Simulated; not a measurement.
# FeO4Tl2, a composed functional: a self-consistent calculation at fixed positions

Program: an electronic-structure code (development build), plane waves with its own PAW datasets. The cell is a crystal's, with a point defect. It was generated, and needn't be a real material.

## Input

Lengths are in Å, energies in eV and positions fractional. Keys for the starting density, mixing and convergence are left out.

```yaml
crystal:
  lattice:
    - [5.545058, 0.078226, -0.041393]
    - [-2.704784, 4.815525, 0.013038]
    - [-0.081501, -3.244185, 4.804874]
  atoms:
    - { symbol: Fe, position: [0.372104, 0.744881, 0.117271] }
    - { symbol: O, position: [0.499258, 0.005098, 0.501172] }
    - { symbol: O, position: [0.500444, 0.9999, 0.996324] }
    - { symbol: O, position: [0.994338, 0.496315, 0.993088] }
    - { symbol: O, position: [0.502339, 0.503069, 0.000958] }
    - { symbol: Tl, position: [0.129449, 0.257052, 0.376189] }
    - { symbol: Tl, position: [0.869171, 0.75035, 0.621338] }
kpoints:
  mp_grid: { grid: [4, 5, 4], shift: [0.5, 0.0, 0.0] }
magnetization:
  spin_polarized: false
scf:
  occupations: { method: fermi_dirac }
  lower_state_search: "off"
hamiltonian:
  pseudopotentials: { kind: paw }
  xc: { exchange: { rpbe: 0.15, slater: 0.85 }, correlation: pbesol }
total_charge: -1
basis:
  ecutwfc: 420
```

## Result

- Free energy: -28861.1063 eV per cell, -4123.0152 eV per atom (its zero depends on the PAW datasets)
- Energy extrapolated to zero smearing: -28861.0162 eV per cell
- Valence electrons: 67
- k-points at the start of the run: 40
- Spin: not polarised

Electrons near each atom are the smooth valence density's integral over a sphere (radii in Å: Fe 1.40, O 0.95, Tl 1.40). The spheres may overlap, only waves up to 11 Å⁻¹ are summed, and the values aren't ionic charges.

| Atom | Electrons |
|---|---|
| Fe 1 | 17.78 |
| O 2 | 5.42 |
| O 3 | 5.48 |
| O 4 | 5.48 |
| O 5 | 5.51 |
| Tl 6 | 11.15 |
| Tl 7 | 11.12 |

Long-wave Fourier components of the smooth valence density, as its integral over the cell times exp(-iG·r), in electrons:

| h k l | d, Å | Re | Im |
|---|---|---|---|
| 0 0 1 | 4.799 | 6.87 | -8.85 |
| 0 1 -1 | 4.603 | -6.51 | 9.39 |
| 1 0 0 | 4.595 | -7.02 | -9.31 |
| 1 -1 0 | 4.532 | -6.51 | 9.70 |
| 1 0 -1 | 4.063 | -0.07 | -12.7 |
| 0 1 0 | 4.019 | -0.77 | 12.6 |
| 1 -1 1 | 3.948 | -0.89 | 12.5 |
| 0 1 -2 | 2.895 | -24.1 | 1.27 |
| 1 -1 -1 | 2.886 | -24.1 | 0.92 |
| 1 0 1 | 2.875 | -24.0 | -0.57 |
| 1 1 -1 | 2.829 | 23.7 | -0.48 |
| 2 -1 0 | 2.772 | 23.2 | 0.43 |
| 1 -2 1 | 2.761 | 23.1 | 0.99 |
| 1 0 -2 | 2.495 | -8.94 | -7.64 |

This state isn't known to be the ground state.
